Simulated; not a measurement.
# Be2Li2Sm2, r2SCAN: a self-consistent calculation at fixed positions

Program: an electronic-structure code (development build), plane waves with its own PAW datasets. The cell is a known structure type with other elements put in, at an estimated volume. It was generated, and needn't be a real material.

## Input

Lengths are in Å, energies in eV and positions fractional. Keys for the starting density, mixing and convergence are left out.

```yaml
crystal:
  lattice:
    - [4.235559, 0.0, 0.0]
    - [-2.11778, 3.668103, 0.0]
    - [0.0, 0.0, 6.871313]
  atoms:
    - { symbol: Be, position: [0.3333, 0.6667, 0.0] }
    - { symbol: Be, position: [0.6666, 0.3333, 0.5] }
    - { symbol: Li, position: [0.0, 0.0, 0.159] }
    - { symbol: Li, position: [0.0, 0.0, 0.659] }
    - { symbol: Sm, position: [0.3333, 0.6667, 0.391] }
    - { symbol: Sm, position: [0.6666, 0.3333, 0.891] }
kpoints:
  mp_grid: { grid: [5, 5, 3], shift: [0.0, 0.0, 0.0] }
magnetization:
  spin_polarized: false
scf:
  occupations: { method: fermi_dirac }
  lower_state_search: standard
hamiltonian:
  pseudopotentials: { kind: paw }
  xc: r2scan
basis:
  ecutwfc: 500
```

## Result

- Free energy: -17099.2264 eV per cell, -2849.8711 eV per atom (its zero depends on the PAW datasets)
- Energy extrapolated to zero smearing: -17099.0430 eV per cell
- Valence electrons: 42
- k-points at the start of the run: 24
- Spin: not polarised

Electrons near each atom are the smooth valence density's integral over a sphere (radii in Å: Be 1.31, Li 1.40, Sm 1.40). The spheres may overlap, only waves up to 11 Å⁻¹ are summed, and the values aren't ionic charges.

| Atom | Electrons |
|---|---|
| Be 1 | 1.93 |
| Be 2 | 1.93 |
| Li 3 | 2.84 |
| Li 4 | 2.84 |
| Sm 5 | 13.83 |
| Sm 6 | 13.83 |

Long-wave Fourier components of the smooth valence density, as its integral over the cell times exp(-iG·r), in electrons:

| h k l | d, Å | Re | Im |
|---|---|---|---|
| 0 1 0 | 3.668 | -7.06 | 0.00 |
| 1 0 0 | 3.668 | -7.07 | 0.00 |
| 1 -1 0 | 3.668 | -7.07 | 0.00 |
| 0 0 2 | 3.436 | 4.02 | 15.4 |
| 0 1 1 | 3.236 | 10.1 | -11.1 |
| 0 1 -1 | 3.236 | -10.1 | -11.1 |
| 1 0 1 | 3.236 | -10.1 | 11.1 |
| 1 0 -1 | 3.236 | 10.1 | 11.1 |
| 1 -1 1 | 3.236 | 10.1 | -11.1 |
| 1 -1 -1 | 3.236 | -10.1 | -11.1 |
| 0 1 2 | 2.507 | -2.92 | -9.98 |
| 0 1 -2 | 2.507 | -2.92 | 9.98 |
| 1 0 2 | 2.507 | -2.91 | -9.98 |
| 1 0 -2 | 2.507 | -2.92 | 9.98 |

This state isn't known to be the ground state.
